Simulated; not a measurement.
# HgSnCu2S4, a composed functional +U: a self-consistent calculation at fixed positions

Program: an electronic-structure code (development build), plane waves with its own PAW datasets. The cell is disordered. It was generated, and needn't be a real material.

## Input

Lengths are in Å, energies in eV and positions fractional. Keys for the starting density, mixing and convergence are left out.

```yaml
crystal:
  lattice:
    - [5.66288, 0.002418, -0.140373]
    - [1.500058, 6.382454, -0.718839]
    - [0.672733, 0.385403, 5.18302]
  atoms:
    - { symbol: Hg, position: [0.53674, 0.022717, 0.020977] }
    - { symbol: Sn, position: [0.446799, 0.727887, 0.484759] }
    - { symbol: Cu, position: [0.74743, 0.154516, 0.497608] }
    - { symbol: Cu, position: [0.639796, 0.460861, 0.976616] }
    - { symbol: S, position: [0.137232, 0.336333, 0.2713] }
    - { symbol: S, position: [0.03262, 0.080194, 0.924878] }
    - { symbol: S, position: [0.975314, 0.710055, 0.078169] }
    - { symbol: S, position: [0.220472, 0.396954, 0.754213] }
kpoints:
  mp_grid: { grid: [4, 3, 4], shift: [0.5, 0.0, 0.0] }
magnetization:
  spin_polarized: false
scf:
  occupations: { method: cold, width: 0.088 }
  lower_state_search: "off"
hamiltonian:
  pseudopotentials: { kind: paw }
  xc:
    exchange: { pbe: { weight: 1.0, kappa: 0.676, mu: 0.1021 } }
    correlation: lda
  hubbard:
    projectors: all-electron-ortho-atomic
    sites: [{ species: Cu, l: d, u_eff: 1.4 }]
basis:
  ecutwfc: 420
```

## Result

- Free energy: -36464.6891 eV per cell, -4558.0861 eV per atom (its zero depends on the PAW datasets)
- Energy extrapolated to zero smearing: -36464.6895 eV per cell
- Valence electrons: 96
- k-points at the start of the run: 24
- Spin: not polarised

Electrons near each atom are the smooth valence density's integral over a sphere (radii in Å: Hg 1.40, Sn 1.40, Cu 1.40, S 1.32). The spheres may overlap, only waves up to 11 Å⁻¹ are summed, and the values aren't ionic charges.

| Atom | Electrons |
|---|---|
| Hg 1 | 18.51 |
| Sn 2 | 11.93 |
| Cu 3 | 17.97 |
| Cu 4 | 18.02 |
| S 5 | 5.00 |
| S 6 | 5.03 |
| S 7 | 4.99 |
| S 8 | 5.02 |

Eigenvalues of the Hubbard occupation matrices (for one spin):

- Cu 3 3d: 0.98 0.99 0.99 0.99 0.99
- Cu 4 3d: 0.97 0.98 0.99 0.99 1.00

Long-wave Fourier components of the smooth valence density, as its integral over the cell times exp(-iG·r), in electrons:

| h k l | d, Å | Re | Im |
|---|---|---|---|
| 0 1 0 | 6.415 | 5.37 | -14.4 |
| 1 0 0 | 5.480 | -25.7 | 22.5 |
| 0 0 1 | 5.210 | 12.9 | -1.06 |
| 1 1 0 | 4.747 | 11.3 | -0.51 |
| 0 1 -1 | 4.110 | -8.77 | 2.97 |
| 1 0 1 | 3.998 | -9.05 | 2.47 |
| 0 1 1 | 3.981 | -3.51 | -3.80 |
| 1 -1 0 | 3.757 | -17.1 | 8.99 |
| 1 1 1 | 3.638 | -15.2 | 1.72 |
| 1 0 -1 | 3.586 | -9.15 | 3.03 |
| 1 1 -1 | 3.393 | -16.5 | -9.49 |
| 0 2 0 | 3.207 | 10.7 | -11.5 |
| 1 -1 1 | 3.192 | 11.1 | -26.1 |
| 1 2 0 | 3.100 | -1.77 | 9.47 |

This state isn't known to be the ground state.
